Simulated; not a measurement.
# Pt3Pb, ωPBEh: a self-consistent calculation at fixed positions

Program: an electronic-structure code (development build), plane waves with its own PAW datasets. The cell matches entry 1538799 of the Crystallography Open Database, at 1.036 times its volume per atom.

## Input

Lengths are in Å, energies in eV and positions fractional. Keys for the starting density, mixing and convergence are left out.

```yaml
crystal:
  lattice:
    - [4.093536, 0.0, 0.0]
    - [0.0, 4.093536, 0.0]
    - [0.0, 0.0, 4.093536]
  atoms:
    - { symbol: Pt, position: [0.0, 0.5, 0.5] }
    - { symbol: Pt, position: [0.5, 0.0, 0.5] }
    - { symbol: Pt, position: [0.5, 0.5, 0.0] }
    - { symbol: Pb, position: [0.0, 0.0, 0.0] }
kpoints:
  mp_grid: { grid: [3, 3, 3], shift: [0, 0, 0] }
magnetization:
  spin_polarized: false
scf:
  occupations: { method: fermi_dirac, width: 0.0157 }
hamiltonian:
  pseudopotentials: { kind: paw }
  xc: wpbeh
basis:
  ecutwfc: 420
```

## Result

The hybrid ran on the mesh above. Its free energy and density were then corrected to a 5×5×5 mesh, by adding the change that a PBE run showed between the two meshes.

- Free energy: -49440.3955 eV per cell, -12360.0989 eV per atom (its zero depends on the PAW datasets)
- Valence electrons: 68
- k-points at the start of the run: 4
- Spin: not polarised

Electrons near each atom are the smooth valence density's integral over a sphere (radii in Å: Pt 1.40, Pb 1.40). The spheres may overlap, only waves up to 11 Å⁻¹ are summed, and the values aren't ionic charges.

| Atom | Electrons |
|---|---|
| Pt 1 | 17.01 |
| Pt 2 | 17.01 |
| Pt 3 | 17.01 |
| Pb 4 | 12.12 |

Long-wave Fourier components of the smooth valence density, as its integral over the cell times exp(-iG·r), in electrons:

| h k l | d, Å | Re | Im |
|---|---|---|---|
| 0 0 1 | 4.093 | -3.96 | 0.00 |
| 0 1 0 | 4.093 | -3.96 | 0.00 |
| 1 0 0 | 4.093 | -3.96 | 0.00 |
| 0 1 1 | 2.895 | -3.34 | 0.00 |
| 0 1 -1 | 2.895 | -3.34 | 0.00 |
| 1 0 1 | 2.895 | -3.34 | 0.00 |
| 1 0 -1 | 2.895 | -3.34 | 0.00 |
| 1 1 0 | 2.895 | -3.34 | 0.00 |
| 1 -1 0 | 2.895 | -3.34 | 0.00 |
| 1 1 1 | 2.363 | 30.4 | 0.00 |
| 1 1 -1 | 2.363 | 30.4 | 0.00 |
| 1 -1 1 | 2.363 | 30.4 | 0.00 |
| 1 -1 -1 | 2.363 | 30.4 | 0.00 |
| 0 0 2 | 2.047 | 24.4 | 0.00 |

This state isn't known to be the ground state.
